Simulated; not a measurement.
# BaMg2Li2Si2, PBE: a self-consistent calculation at fixed positions

Program: an electronic-structure code (development build), plane waves with its own PAW datasets. The cell is disordered. It was generated, and needn't be a real material.

## Input

Lengths are in Å, energies in eV and positions fractional. Keys for the starting density, mixing and convergence are left out.

```yaml
crystal:
  lattice:
    - [5.751499, 1.306863, 1.893027]
    - [0.693224, 5.953835, -0.45598]
    - [-0.392576, 0.236729, 4.774833]
  atoms:
    - { symbol: Ba, position: [0.700677, 0.337547, 0.005676] }
    - { symbol: Mg, position: [0.110167, 0.915512, 0.53835] }
    - { symbol: Mg, position: [0.314652, 0.380514, 0.627886] }
    - { symbol: Li, position: [0.189944, 0.239487, 0.162694] }
    - { symbol: Li, position: [0.022065, 0.727924, 0.058715] }
    - { symbol: Si, position: [0.547612, 0.883744, 0.142251] }
    - { symbol: Si, position: [0.535157, 0.721801, 0.611978] }
kpoints:
  mp_grid: { grid: [3, 3, 4], shift: [0.5, 0.0, 0.5] }
magnetization:
  spin_polarized: false
scf:
  occupations: { method: fermi_dirac }
  lower_state_search: "off"
hamiltonian:
  pseudopotentials: { kind: paw }
  xc: pbe
basis:
  ecutwfc: 420
```

## Result

- Free energy: -11476.7028 eV per cell, -1639.5290 eV per atom (its zero depends on the PAW datasets)
- Energy extrapolated to zero smearing: -11476.6334 eV per cell
- Valence electrons: 44
- k-points at the start of the run: 18
- Spin: not polarised

Electrons near each atom are the smooth valence density's integral over a sphere (radii in Å: Ba 1.40, Mg 1.40, Li 1.40, Si 1.40). The spheres may overlap, only waves up to 11 Å⁻¹ are summed, and the values aren't ionic charges.

| Atom | Electrons |
|---|---|
| Ba 1 | 7.47 |
| Mg 2 | 8.93 |
| Mg 3 | 8.92 |
| Li 4 | 2.76 |
| Li 5 | 2.62 |
| Si 6 | 3.17 |
| Si 7 | 3.12 |

Long-wave Fourier components of the smooth valence density, as its integral over the cell times exp(-iG·r), in electrons:

| h k l | d, Å | Re | Im |
|---|---|---|---|
| 1 0 0 | 5.718 | -1.08 | -8.12 |
| 0 1 0 | 5.710 | -1.11 | -2.87 |
| 1 1 0 | 4.866 | 7.08 | 2.83 |
| 0 0 1 | 4.628 | -4.78 | 4.64 |
| 1 0 1 | 4.168 | 2.31 | 12.0 |
| 0 1 -1 | 3.814 | -5.69 | -0.30 |
| 1 1 1 | 3.584 | -7.36 | -0.01 |
| 1 -1 0 | 3.529 | 7.79 | -5.96 |
| 0 1 1 | 3.410 | -2.46 | -6.88 |
| 1 0 -1 | 3.211 | -6.96 | 13.3 |
| 1 -1 1 | 3.184 | -10.4 | 5.06 |
| 1 1 -1 | 3.162 | 1.03 | -4.59 |
| 2 1 0 | 2.949 | 11.4 | 1.76 |
| 1 2 0 | 2.946 | 8.26 | -2.33 |

This state isn't known to be the ground state.
